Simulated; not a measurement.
# YbGe2Al2, PBE: a self-consistent calculation at fixed positions

Program: an electronic-structure code (development build), plane waves with its own PAW datasets. The cell is strained, with displaced atoms. It was generated, and needn't be a real material.

## Input

Lengths are in Å, energies in eV and positions fractional. Keys for the starting density, mixing and convergence are left out.

```yaml
crystal:
  lattice:
    - [1.992388, 3.465452, -0.043943]
    - [-2.03029, 3.487336, -0.038944]
    - [-0.008441, -0.080791, 6.964144]
  atoms:
    - { symbol: Yb, position: [0.013518, 0.990732, 0.003936] }
    - { symbol: Ge, position: [0.304939, 0.341649, 0.768059] }
    - { symbol: Ge, position: [0.66925, 0.675419, 0.242804] }
    - { symbol: Al, position: [0.358022, 0.311087, 0.382595] }
    - { symbol: Al, position: [0.698659, 0.675748, 0.650344] }
kpoints:
  mp_grid: { grid: [5, 5, 3], shift: [0.0, 0.5, 0.0] }
magnetization:
  spin_polarized: false
scf:
  occupations: { method: fermi_dirac }
  lower_state_search: "off"
hamiltonian:
  pseudopotentials: { kind: paw }
  xc: pbe
basis:
  ecutwfc: 420
```

## Result

- Free energy: -23461.2809 eV per cell, -4692.2562 eV per atom (its zero depends on the PAW datasets)
- Energy extrapolated to zero smearing: -23461.2436 eV per cell
- Valence electrons: 58
- k-points at the start of the run: 38
- Spin: not polarised

Electrons near each atom are the smooth valence density's integral over a sphere (radii in Å: Yb 1.40, Ge 1.40, Al 1.40). The spheres may overlap, only waves up to 11 Å⁻¹ are summed, and the values aren't ionic charges.

| Atom | Electrons |
|---|---|
| Yb 1 | 22.14 |
| Ge 2 | 13.34 |
| Ge 3 | 13.21 |
| Al 4 | 2.17 |
| Al 5 | 2.25 |

Long-wave Fourier components of the smooth valence density, as its integral over the cell times exp(-iG·r), in electrons:

| h k l | d, Å | Re | Im |
|---|---|---|---|
| 0 0 1 | 6.963 | 21.1 | -0.32 |
| 0 1 0 | 3.498 | 6.59 | 1.58 |
| 0 0 2 | 3.481 | -3.22 | 0.60 |
| 1 1 0 | 3.475 | 4.52 | -0.68 |
| 1 0 0 | 3.465 | 8.28 | -2.10 |
| 1 1 -1 | 3.139 | 31.9 | 0.92 |
| 0 1 -1 | 3.138 | -0.13 | 1.94 |
| 1 0 -1 | 3.120 | -0.71 | -3.26 |
| 0 1 1 | 3.114 | 32.6 | -0.86 |
| 1 0 1 | 3.085 | 33.5 | -0.88 |
| 1 1 1 | 3.081 | 0.83 | -1.01 |
| 1 1 -2 | 2.489 | 26.8 | 1.47 |
| 0 1 -2 | 2.479 | 20.3 | 1.58 |
| 1 0 -2 | 2.473 | 18.7 | 0.18 |

This state isn't known to be the ground state.
